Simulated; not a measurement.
# Ru3Zr3Si3, r2SCAN: a self-consistent calculation at fixed positions

Program: an electronic-structure code (development build), plane waves with its own PAW datasets. The cell is a slab in vacuum. It was generated, and needn't be a real material.

## Input

Lengths are in Å, energies in eV and positions fractional. Keys for the starting density, mixing and convergence are left out.

```yaml
crystal:
  lattice:
    - [3.656956, 0.0, 0.0]
    - [0.062308, 6.730005, 0.0]
    - [0.0, 0.0, 16.257416]
  atoms:
    - { symbol: Ru, position: [0.042611, 0.402411, 0.142264], spin: 2.0 }
    - { symbol: Ru, position: [0.960961, 0.076236, 0.235505], spin: 2.0 }
    - { symbol: Ru, position: [0.984745, 0.413719, 0.310135], spin: 2.0 }
    - { symbol: Zr, position: [0.473525, 0.607671, 0.011386] }
    - { symbol: Zr, position: [0.462001, 0.735155, 0.224266] }
    - { symbol: Zr, position: [0.433027, 0.097591, 0.073874] }
    - { symbol: Si, position: [0.472113, 0.303749, 0.219489] }
    - { symbol: Si, position: [0.033488, 0.796766, 0.340471] }
    - { symbol: Si, position: [0.002982, 0.825428, 0.107859] }
kpoints:
  mp_grid: { grid: [5, 3, 1], shift: [0.5, 0.5, 0.0] }
magnetization:
  spin_polarized: true
scf:
  occupations: { method: fermi_dirac, width: 0.0581 }
hamiltonian:
  pseudopotentials: { kind: paw }
  xc: r2scan
basis:
  ecutwfc: 500
```

## Result

- Free energy: -32171.5520 eV per cell, -3574.6169 eV per atom (its zero depends on the PAW datasets)
- Energy extrapolated to zero smearing: -32171.5212 eV per cell
- Valence electrons: 96
- k-points at the start of the run: 8
- Spin: collinear
- Total spin moment of the cell: about 2.3 μB

Electrons near each atom are the smooth valence density's integral over a sphere (radii in Å: Ru 1.40, Zr 1.40, Si 1.40). The spheres may overlap, only waves up to 11 Å⁻¹ are summed, and the values aren't ionic charges. The spin moments are the program's own, from other spheres that don't overlap.

| Atom | Electrons | Spin moment, μB |
|---|---|---|
| Ru 1 | 15.42 | 0.00 |
| Ru 2 | 15.35 | -0.01 |
| Ru 3 | 15.08 | 0.43 |
| Zr 4 | 9.81 | 0.64 |
| Zr 5 | 10.10 | 0.01 |
| Zr 6 | 10.00 | 0.18 |
| Si 7 | 4.43 | -0.01 |
| Si 8 | 3.21 | -0.01 |
| Si 9 | 3.67 | -0.01 |

Long-wave Fourier components of the smooth valence density, as its integral over the cell times exp(-iG·r), in electrons:

| h k l | d, Å | Re | Im |
|---|---|---|---|
| 0 0 1 | 16.257 | 31.0 | -69.5 |
| 0 0 2 | 8.129 | -25.7 | -22.2 |
| 0 1 0 | 6.730 | -10.5 | -8.79 |
| 0 1 1 | 6.218 | -12.4 | 4.64 |
| 0 1 -1 | 6.218 | 8.78 | -5.38 |
| 0 0 3 | 5.419 | 2.76 | 9.17 |
| 0 1 2 | 5.184 | -7.33 | 4.36 |
| 0 1 -2 | 5.184 | 3.31 | 12.4 |
| 0 1 3 | 4.221 | -9.48 | 8.01 |
| 0 1 -3 | 4.221 | -5.71 | 1.67 |
| 0 0 4 | 4.064 | 11.0 | -9.02 |
| 1 0 0 | 3.657 | 14.3 | -5.80 |
| 1 0 1 | 3.568 | -11.9 | -25.7 |
| 1 0 -1 | 3.568 | -7.13 | 13.8 |

This state isn't known to be the ground state.
